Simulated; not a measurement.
# CdI2, BLYP: a self-consistent calculation at fixed positions

Program: an electronic-structure code (development build), plane waves with its own PAW datasets. The cell is a known structure type with other elements put in, at an estimated volume. It was generated, and needn't be a real material.

## Input

Lengths are in Å, energies in eV and positions fractional. Keys for the starting density, mixing and convergence are left out.

```yaml
crystal:
  lattice:
    - [2.119261, 3.670662, 0.0]
    - [-2.119261, 3.670662, 0.0]
    - [0.0, 0.0, 6.865789]
  atoms:
    - { symbol: Cd, position: [0.0, 0.0, 0.0] }
    - { symbol: I, position: [0.3333, 0.3334, 0.25] }
    - { symbol: I, position: [0.3334, 0.3333, 0.75] }
kpoints:
  mp_grid: { grid: [5, 5, 3], shift: [0.0, 0.0, 0.5] }
magnetization:
  spin_polarized: false
scf:
  occupations: { method: fermi_dirac }
  lower_state_search: "off"
hamiltonian:
  pseudopotentials: { kind: paw }
  xc: blyp
basis:
  ecutwfc: 420
```

## Result

- Free energy: -23332.1393 eV per cell, -7777.3798 eV per atom (its zero depends on the PAW datasets)
- Energy extrapolated to zero smearing: -23332.1383 eV per cell
- Valence electrons: 54
- k-points at the start of the run: 24
- Spin: not polarised

Electrons near each atom are the smooth valence density's integral over a sphere (radii in Å: Cd 1.40, I 1.40). The spheres may overlap, only waves up to 11 Å⁻¹ are summed, and the values aren't ionic charges.

| Atom | Electrons |
|---|---|
| Cd 1 | 18.61 |
| I 2 | 15.15 |
| I 3 | 15.15 |

Long-wave Fourier components of the smooth valence density, as its integral over the cell times exp(-iG·r), in electrons:

| h k l | d, Å | Re | Im |
|---|---|---|---|
| 0 0 1 | 6.866 | 18.2 | 0.00 |
| 0 1 0 | 3.671 | 3.25 | -20.5 |
| 1 0 0 | 3.671 | 3.25 | -20.5 |
| 1 1 0 | 3.671 | 3.25 | 20.5 |
| 0 0 2 | 3.433 | -8.01 | 0.00 |
| 0 1 1 | 3.237 | 14.1 | -0.04 |
| 0 1 -1 | 3.237 | 14.1 | -0.05 |
| 1 0 1 | 3.237 | 14.1 | -0.05 |
| 1 0 -1 | 3.237 | 14.1 | -0.04 |
| 1 1 1 | 3.237 | 14.1 | 0.05 |
| 1 1 -1 | 3.237 | 14.1 | 0.05 |
| 0 1 2 | 2.507 | 20.2 | 14.7 |
| 0 1 -2 | 2.507 | 20.2 | 14.7 |
| 1 0 2 | 2.507 | 20.2 | 14.7 |

This state isn't known to be the ground state.
